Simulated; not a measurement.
# Sb2Na2Ti2O, PBE: a self-consistent calculation at fixed positions

Program: an electronic-structure code (development build), plane waves with its own PAW datasets. The cell is strained, with displaced atoms. It was generated, and needn't be a real material.

## Input

Lengths are in Å, energies in eV and positions fractional. Keys for the starting density, mixing and convergence are left out.

```yaml
crystal:
  lattice:
    - [0.060469, 4.226811, -0.026565]
    - [4.067309, 0.060469, -0.014627]
    - [2.093051, 2.196603, -8.166225]
  atoms:
    - { symbol: Sb, position: [0.128219, 0.105605, 0.740935] }
    - { symbol: Sb, position: [0.862779, 0.918635, 0.225844] }
    - { symbol: Na, position: [0.329732, 0.300612, 0.353769] }
    - { symbol: Na, position: [0.631946, 0.691677, 0.621579] }
    - { symbol: Ti, position: [0.500502, 0.014224, 0.984821] }
    - { symbol: Ti, position: [0.992617, 0.518533, 0.982186] }
    - { symbol: O, position: [0.44447, 0.458974, 0.031801] }
kpoints:
  mp_grid: { grid: [5, 5, 3], shift: [0.5, 0.0, 0.0] }
magnetization:
  spin_polarized: false
scf:
  occupations: { method: fermi_dirac }
  lower_state_search: "off"
hamiltonian:
  pseudopotentials: { kind: paw }
  xc: pbe
basis:
  ecutwfc: 420
```

## Result

- Free energy: -21513.0330 eV per cell, -3073.2904 eV per atom (its zero depends on the PAW datasets)
- Energy extrapolated to zero smearing: -21512.9688 eV per cell
- Valence electrons: 78
- k-points at the start of the run: 38
- Spin: not polarised

Electrons near each atom are the smooth valence density's integral over a sphere (radii in Å: Sb 1.40, Na 1.40, Ti 1.40, O 0.95). The spheres may overlap, only waves up to 11 Å⁻¹ are summed, and the values aren't ionic charges.

| Atom | Electrons |
|---|---|
| Sb 1 | 13.31 |
| Sb 2 | 13.30 |
| Na 3 | 8.33 |
| Na 4 | 8.34 |
| Ti 5 | 11.13 |
| Ti 6 | 11.04 |
| O 7 | 5.70 |

Long-wave Fourier components of the smooth valence density, as its integral over the cell times exp(-iG·r), in electrons:

| h k l | d, Å | Re | Im |
|---|---|---|---|
| 0 0 1 | 8.145 | 17.7 | 0.37 |
| 1 0 1 | 4.103 | 8.72 | 1.49 |
| 1 0 0 | 4.077 | 1.52 | -1.93 |
| 0 0 2 | 4.072 | -1.13 | -3.15 |
| 0 1 1 | 3.951 | 0.89 | -0.54 |
| 0 1 0 | 3.938 | 8.29 | -2.55 |
| 1 0 2 | 3.355 | -4.51 | 1.48 |
| 1 0 -1 | 3.314 | -3.86 | -0.59 |
| 0 1 2 | 3.265 | -6.11 | 1.05 |
| 0 1 -1 | 3.244 | -0.98 | -0.66 |
| 1 1 1 | 2.973 | 20.0 | 5.35 |
| 1 -1 0 | 2.888 | 19.5 | 1.60 |
| 1 1 2 | 2.806 | -19.7 | -3.84 |
| 1 1 0 | 2.781 | -15.0 | 2.38 |

This state isn't known to be the ground state.
